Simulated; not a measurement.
# Y4Pd12, a composed functional: a self-consistent calculation at fixed positions

Program: an electronic-structure code (development build), plane waves with its own PAW datasets. The cell is a slab in vacuum. It was generated, and needn't be a real material.

## Input

Lengths are in Å, energies in eV and positions fractional. Keys for the starting density, mixing and convergence are left out.

```yaml
crystal:
  lattice:
    - [4.113824, 0.0, 0.0]
    - [-0.022927, 4.169457, 0.0]
    - [0.0, 0.0, 31.47470506]
  atoms:
    - { symbol: "Y", position: [0.011151, 0.986271, 0.34124055] }
    - { symbol: "Y", position: [0.029166, 0.995798, 0.47028075] }
    - { symbol: "Y", position: [0.028312, 0.987286, 0.59869469] }
    - { symbol: "Y", position: [0.049807, 0.978117, 0.72994187] }
    - { symbol: Pd, position: [0.501554, 0.987581, 0.27005813] }
    - { symbol: Pd, position: [0.512486, 0.016028, 0.40395187] }
    - { symbol: Pd, position: [0.532686, 0.97798, 0.53422201] }
    - { symbol: Pd, position: [0.546933, 0.969803, 0.66728701] }
    - { symbol: Pd, position: [0.514464, 0.492223, 0.33603173] }
    - { symbol: Pd, position: [0.526391, 0.49753, 0.467787] }
    - { symbol: Pd, position: [0.546364, 0.490506, 0.59910944] }
    - { symbol: Pd, position: [0.569588, 0.467236, 0.72803147] }
    - { symbol: Pd, position: [0.007779, 0.498431, 0.27186692] }
    - { symbol: Pd, position: [0.027842, 0.488707, 0.40416639] }
    - { symbol: Pd, position: [0.027306, 0.49384, 0.53458708] }
    - { symbol: Pd, position: [0.035333, 0.475626, 0.66590276] }
kpoints:
  mp_grid: { grid: [5, 4, 1], shift: [0.5, 0.0, 0.0] }
magnetization:
  spin_polarized: false
scf:
  occupations: { method: fermi_dirac }
  lower_state_search: "off"
hamiltonian:
  pseudopotentials: { kind: paw }
  xc: { exchange: { b88: 0.37, rpbe: 0.63 }, correlation: pbesol }
efield:
  axis: 3
  dipole_correction: true
basis:
  ecutwfc: 420
```

## Result

- Free energy: -99387.8626 eV per cell, -6211.7414 eV per atom (its zero depends on the PAW datasets)
- Energy extrapolated to zero smearing: -99387.7416 eV per cell
- Valence electrons: 260
- k-points at the start of the run: 11
- Spin: not polarised

Electrons near each atom are the smooth valence density's integral over a sphere (radii in Å: Y 1.40, Pd 1.40). The spheres may overlap, only waves up to 11 Å⁻¹ are summed, and the values aren't ionic charges.

| Atom | Electrons |
|---|---|
| Y 1 | 8.97 |
| Y 2 | 9.01 |
| Y 3 | 9.00 |
| Y 4 | 8.90 |
| Pd 5 | 17.09 |
| Pd 6 | 17.34 |
| Pd 7 | 17.34 |
| Pd 8 | 17.33 |
| Pd 9 | 17.27 |
| Pd 10 | 17.32 |
| Pd 11 | 17.31 |
| Pd 12 | 17.31 |
| Pd 13 | 17.11 |
| Pd 14 | 17.33 |
| Pd 15 | 17.33 |
| Pd 16 | 17.33 |

Long-wave Fourier components of the smooth valence density, as its integral over the cell times exp(-iG·r), in electrons:

| h k l | d, Å | Re | Im |
|---|---|---|---|
| 0 0 1 | 31.475 | -158 | -1.94 |
| 0 0 2 | 15.737 | -11.8 | -1.39 |
| 0 0 3 | 10.492 | 51.8 | 2.61 |
| 0 0 4 | 7.869 | 13.6 | 3.97 |
| 0 0 5 | 6.295 | -32.9 | -6.35 |
| 0 0 6 | 5.246 | -13.8 | -7.90 |
| 0 0 7 | 4.496 | 28.0 | 26.1 |
| 0 1 0 | 4.170 | -28.7 | -1.91 |
| 0 1 1 | 4.133 | 18.5 | -2.59 |
| 0 1 -1 | 4.133 | 16.8 | 4.24 |
| 1 0 0 | 4.114 | -26.8 | 8.12 |
| 1 0 1 | 4.079 | 9.36 | -5.97 |
| 1 0 -1 | 4.079 | 23.1 | -2.01 |
| 0 1 2 | 4.030 | 3.70 | 0.65 |

This state isn't known to be the ground state.
